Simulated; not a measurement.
# Ta3Al9, r2SCAN: a self-consistent calculation at fixed positions

Program: an electronic-structure code (development build), plane waves with its own PAW datasets. The cell is a slab in vacuum. It was generated, and needn't be a real material.

## Input

Lengths are in Å, energies in eV and positions fractional. Keys for the starting density, mixing and convergence are left out.

```yaml
crystal:
  lattice:
    - [3.845159, 0.0, 0.0]
    - [0.041194, -3.810771, 0.0]
    - [0.0, 0.0, 27.45912279]
  atoms:
    - { symbol: Ta, position: [0.878869, 0.120572, 0.38583527] }
    - { symbol: Ta, position: [0.386613, 0.607787, 0.53795712] }
    - { symbol: Ta, position: [0.913566, 0.122799, 0.68700061] }
    - { symbol: Al, position: [0.376938, 0.59882, 0.38480886] }
    - { symbol: Al, position: [0.884786, 0.137488, 0.53868753] }
    - { symbol: Al, position: [0.375484, 0.663107, 0.69044896] }
    - { symbol: Al, position: [0.386806, 0.080573, 0.30976346] }
    - { symbol: Al, position: [0.902034, 0.644569, 0.46078142] }
    - { symbol: Al, position: [0.410502, 0.094076, 0.61332028] }
    - { symbol: Al, position: [0.864568, 0.654482, 0.30955104] }
    - { symbol: Al, position: [0.384608, 0.118611, 0.46140823] }
    - { symbol: Al, position: [0.86918, 0.623482, 0.62069231] }
kpoints:
  mp_grid: { grid: [5, 5, 1], shift: [0.5, 0.0, 0.0] }
magnetization:
  spin_polarized: false
scf:
  occupations: { method: gaussian, width: 0.0107 }
  lower_state_search: "off"
hamiltonian:
  pseudopotentials: { kind: paw }
  xc: r2scan
efield:
  axis: 3
  dipole_correction: true
  amplitude: -0.274
basis:
  ecutwfc: 500
```

## Result

- Free energy: -34695.8891 eV per cell, -2891.3241 eV per atom (its zero depends on the PAW datasets)
- Energy extrapolated to zero smearing: -34695.8888 eV per cell
- Valence electrons: 66
- k-points at the start of the run: 13
- Spin: not polarised

Electrons near each atom are the smooth valence density's integral over a sphere (radii in Å: Ta 1.40, Al 1.40). The spheres may overlap, only waves up to 11 Å⁻¹ are summed, and the values aren't ionic charges.

| Atom | Electrons |
|---|---|
| Ta 1 | 11.38 |
| Ta 2 | 11.34 |
| Ta 3 | 11.27 |
| Al 4 | 2.46 |
| Al 5 | 2.41 |
| Al 6 | 2.37 |
| Al 7 | 2.18 |
| Al 8 | 2.41 |
| Al 9 | 2.46 |
| Al 10 | 2.17 |
| Al 11 | 2.41 |
| Al 12 | 2.49 |

Long-wave Fourier components of the smooth valence density, as its integral over the cell times exp(-iG·r), in electrons:

| h k l | d, Å | Re | Im |
|---|---|---|---|
| 0 0 1 | 27.459 | -45.5 | 5.06 |
| 0 0 2 | 13.730 | 6.21 | -1.84 |
| 0 0 3 | 9.153 | 14.3 | -5.30 |
| 0 0 4 | 6.865 | -6.86 | 4.45 |
| 0 0 5 | 5.492 | -6.33 | 7.74 |
| 0 0 6 | 4.577 | 6.48 | -20.6 |
| 0 0 7 | 3.923 | 1.88 | 21.5 |
| 1 0 0 | 3.845 | 5.83 | 3.97 |
| 0 1 0 | 3.811 | 5.39 | -4.80 |
| 1 0 1 | 3.808 | 0.16 | 0.43 |
| 1 0 -1 | 3.808 | -2.06 | -1.68 |
| 0 1 1 | 3.775 | -0.47 | 0.97 |
| 0 1 -1 | 3.775 | -1.04 | 1.24 |
| 1 0 2 | 3.703 | -12.7 | -2.74 |

This state isn't known to be the ground state.
